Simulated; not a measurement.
# Pr9Tl3, LDA +U: a self-consistent calculation at fixed positions

Program: an electronic-structure code (development build), plane waves with its own PAW datasets. The cell is a slab in vacuum. It was generated, and needn't be a real material.

## Input

Lengths are in Å, energies in eV and positions fractional. Keys for the starting density, mixing and convergence are left out.

```yaml
crystal:
  lattice:
    - [4.962813, 0.0, 0.0]
    - [0.121393, 4.931354, 0.0]
    - [0.0, 0.0, 29.50131449]
  atoms:
    - { symbol: Pr, position: [0.489171, 0.504914, 0.28812276] }
    - { symbol: Pr, position: [0.549844, 0.585994, 0.45322356] }
    - { symbol: Pr, position: [0.607706, 0.659597, 0.62067344] }
    - { symbol: Pr, position: [0.047441, 0.564108, 0.37343465] }
    - { symbol: Pr, position: [0.080456, 0.652398, 0.53924036] }
    - { symbol: Pr, position: [0.098945, 0.723502, 0.70413061] }
    - { symbol: Pr, position: [0.540535, 0.063925, 0.37343465] }
    - { symbol: Pr, position: [0.595395, 0.159145, 0.54306882] }
    - { symbol: Pr, position: [0.639196, 0.215646, 0.71187725] }
    - { symbol: Tl, position: [0.030418, 0.008358, 0.28989967] }
    - { symbol: Tl, position: [0.046312, 0.082172, 0.45563306] }
    - { symbol: Tl, position: [0.085587, 0.173903, 0.62705513] }
kpoints:
  mp_grid: { grid: [4, 4, 1], shift: [0.5, 0.0, 0.0] }
magnetization:
  spin_polarized: false
scf:
  occupations: { method: fermi_dirac, width: 0.0224 }
hamiltonian:
  pseudopotentials: { kind: paw }
  xc: lda
  hubbard:
    projectors: all-electron-ortho-atomic
    sites: [{ species: Pr, l: f, u_eff: 4.2 }]
efield:
  axis: 3
  dipole_correction: true
basis:
  ecutwfc: 420
```

## Result

- Free energy: -94185.6722 eV per cell, -7848.8060 eV per atom (its zero depends on the PAW datasets)
- Energy extrapolated to zero smearing: -94185.6539 eV per cell
- Valence electrons: 156
- k-points at the start of the run: 8
- Spin: not polarised

Electrons near each atom are the smooth valence density's integral over a sphere (radii in Å: Pr 1.40, Tl 1.40). The spheres may overlap, only waves up to 11 Å⁻¹ are summed, and the values aren't ionic charges.

| Atom | Electrons |
|---|---|
| Pr 1 | 10.36 |
| Pr 2 | 10.48 |
| Pr 3 | 10.49 |
| Pr 4 | 10.49 |
| Pr 5 | 10.47 |
| Pr 6 | 10.44 |
| Pr 7 | 10.49 |
| Pr 8 | 10.48 |
| Pr 9 | 10.41 |
| Tl 10 | 11.35 |
| Tl 11 | 11.42 |
| Tl 12 | 11.43 |

Eigenvalues of the Hubbard occupation matrices (for one spin):

- Pr 1 4f: 0.01 0.01 0.01 0.01 0.01 0.02 0.99
- Pr 2 4f: 0.01 0.01 0.01 0.01 0.01 0.02 0.99
- Pr 3 4f: 0.01 0.01 0.01 0.01 0.01 0.02 0.99
- Pr 4 4f: 0.01 0.01 0.01 0.01 0.01 0.02 0.99
- Pr 5 4f: 0.01 0.01 0.01 0.01 0.01 0.01 0.99
- Pr 6 4f: 0.01 0.01 0.01 0.01 0.01 0.01 0.99
- Pr 7 4f: 0.01 0.01 0.01 0.01 0.01 0.02 0.99
- Pr 8 4f: 0.01 0.01 0.01 0.01 0.01 0.02 0.99
- Pr 9 4f: 0.01 0.01 0.01 0.01 0.01 0.01 0.99

Long-wave Fourier components of the smooth valence density, as its integral over the cell times exp(-iG·r), in electrons:

| h k l | d, Å | Re | Im |
|---|---|---|---|
| 0 0 1 | 29.501 | -98.9 | -1.15 |
| 0 0 2 | 14.751 | -0.98 | 0.38 |
| 0 0 3 | 9.834 | 34.3 | 0.69 |
| 0 0 4 | 7.375 | -0.79 | 0.53 |
| 0 0 5 | 5.900 | -19.0 | -2.80 |
| 1 0 0 | 4.961 | 5.44 | -0.04 |
| 0 1 0 | 4.931 | 1.89 | -1.85 |
| 0 0 6 | 4.917 | -3.37 | 2.63 |
| 1 0 1 | 4.893 | -8.20 | 1.29 |
| 1 0 -1 | 4.893 | 1.66 | -2.11 |
| 0 1 1 | 4.864 | 0.48 | -0.04 |
| 0 1 -1 | 4.864 | -1.72 | 1.51 |
| 1 0 2 | 4.702 | 2.07 | -0.71 |
| 1 0 -2 | 4.702 | -3.80 | 3.37 |

This state isn't known to be the ground state.
